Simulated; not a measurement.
# HoTe, r2SCAN: a self-consistent calculation at fixed positions

Program: an electronic-structure code (development build), plane waves with its own PAW datasets. The cell is a known structure type with other elements put in, at an estimated volume. It was generated, and needn't be a real material.

## Input

Lengths are in Å, energies in eV and positions fractional. Keys for the starting density, mixing and convergence are left out.

```yaml
crystal:
  lattice:
    - [0.0, 3.208692, 3.208692]
    - [3.208692, 0.0, 3.208692]
    - [3.208692, 3.208692, 0.0]
  atoms:
    - { symbol: Ho, position: [0.0, 0.0, 0.0] }
    - { symbol: Te, position: [0.5, 0.5, 0.5] }
kpoints:
  mp_grid: { grid: [5, 5, 5], shift: [0.0, 0.0, 0.0] }
magnetization:
  spin_polarized: false
scf:
  occupations: { method: fermi_dirac }
  lower_state_search: standard
hamiltonian:
  pseudopotentials: { kind: paw }
  xc: r2scan
basis:
  ecutwfc: 500
```

## Result

- Free energy: -18326.4429 eV per cell, -9163.2214 eV per atom (its zero depends on the PAW datasets)
- Energy extrapolated to zero smearing: -18326.2400 eV per cell
- Valence electrons: 37
- k-points at the start of the run: 63 (the crystal's symmetry wasn't imposed)
- Spin: not polarised

Electrons near each atom are the smooth valence density's integral over a sphere (radii in Å: Ho 1.40, Te 1.40). The spheres may overlap, only waves up to 11 Å⁻¹ are summed, and the values aren't ionic charges.

| Atom | Electrons |
|---|---|
| Ho 1 | 18.86 |
| Te 2 | 14.27 |

Long-wave Fourier components of the smooth valence density, as its integral over the cell times exp(-iG·r), in electrons:

| h k l | d, Å | Re | Im |
|---|---|---|---|
| 0 0 1 | 3.705 | 4.24 | 0.00 |
| 0 1 0 | 3.705 | 4.24 | 0.00 |
| 1 0 0 | 3.705 | 4.24 | 0.00 |
| 1 1 1 | 3.705 | 4.24 | 0.00 |
| 0 1 1 | 3.209 | 24.2 | 0.00 |
| 1 0 1 | 3.209 | 24.2 | 0.00 |
| 1 1 0 | 3.209 | 24.2 | 0.00 |
| 0 1 -1 | 2.269 | 17.9 | 0.00 |
| 1 0 -1 | 2.269 | 17.9 | 0.00 |
| 1 1 2 | 2.269 | 17.9 | 0.00 |
| 1 2 1 | 2.269 | 17.9 | 0.00 |
| 1 -1 0 | 2.269 | 17.9 | 0.00 |
| 2 1 1 | 2.269 | 17.9 | 0.00 |
| 0 1 2 | 1.935 | 3.51 | 0.00 |

This state isn't known to be the ground state.
